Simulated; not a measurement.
# Mn2Zr2Ge2, r2SCAN: a self-consistent calculation at fixed positions

Program: an electronic-structure code (development build), plane waves with its own PAW datasets. The cell is a known structure type with other elements put in, then strained and with its atoms displaced. It was generated, and needn't be a real material.

## Input

Lengths are in Å, energies in eV and positions fractional. Keys for the starting density, mixing and convergence are left out.

```yaml
crystal:
  lattice:
    - [4.109758, 0.016433, -0.023114]
    - [0.016433, 4.128562, 0.035309]
    - [-0.035037, 0.053523, 6.202111]
  atoms:
    - { symbol: Mn, position: [0.992963, 0.99998, 0.000793] }
    - { symbol: Mn, position: [0.492928, 0.509026, 0.001874] }
    - { symbol: Zr, position: [0.492112, 0.990165, 0.713544] }
    - { symbol: Zr, position: [0.994822, 0.536342, 0.283687] }
    - { symbol: Ge, position: [0.509924, 0.989668, 0.280094] }
    - { symbol: Ge, position: [0.002658, 0.495983, 0.727037] }
kpoints:
  mp_grid: { grid: [5, 4, 3], shift: [0.0, 0.0, 0.5] }
magnetization:
  spin_polarized: false
scf:
  occupations: { method: cold, width: 0.0862 }
  lower_state_search: "off"
hamiltonian:
  pseudopotentials: { kind: paw }
  xc: r2scan
basis:
  ecutwfc: 500
```

## Result

- Free energy: -24804.5478 eV per cell, -4134.0913 eV per atom (its zero depends on the PAW datasets)
- Energy extrapolated to zero smearing: -24804.5472 eV per cell
- Valence electrons: 82
- k-points at the start of the run: 31
- Spin: not polarised

Electrons near each atom are the smooth valence density's integral over a sphere (radii in Å: Mn 1.40, Zr 1.40, Ge 1.40). The spheres may overlap, only waves up to 11 Å⁻¹ are summed, and the values aren't ionic charges.

| Atom | Electrons |
|---|---|
| Mn 1 | 14.73 |
| Mn 2 | 14.72 |
| Zr 3 | 10.11 |
| Zr 4 | 10.14 |
| Ge 5 | 13.16 |
| Ge 6 | 13.14 |

Long-wave Fourier components of the smooth valence density, as the integral over the cell of the density times exp(-iG·r), in electrons:

| h k l | d, Å | Re | Im |
|---|---|---|---|
| 0 0 1 | 6.201 | 18.9 | -0.18 |
| 0 1 0 | 4.128 | 0.19 | 3.51 |
| 1 0 0 | 4.109 | 0.03 | 0.39 |
| 0 1 1 | 3.464 | 1.47 | -7.14 |
| 1 0 -1 | 3.444 | -0.79 | -7.35 |
| 0 1 -1 | 3.409 | -2.63 | 7.47 |
| 1 0 1 | 3.408 | 1.93 | 7.23 |
| 0 0 2 | 3.101 | -8.51 | 0.29 |
| 1 1 0 | 2.924 | -9.91 | 0.70 |
| 1 -1 0 | 2.901 | -9.72 | 1.70 |
| 1 1 1 | 2.649 | 25.9 | -0.01 |
| 1 -1 -1 | 2.648 | 24.8 | 1.81 |
| 1 1 -1 | 2.641 | 22.6 | 0.52 |
| 1 -1 1 | 2.607 | 23.3 | 0.91 |

This state isn't known to be the ground state. Spin polarisation was switched off, and a magnetic state may lie much lower.
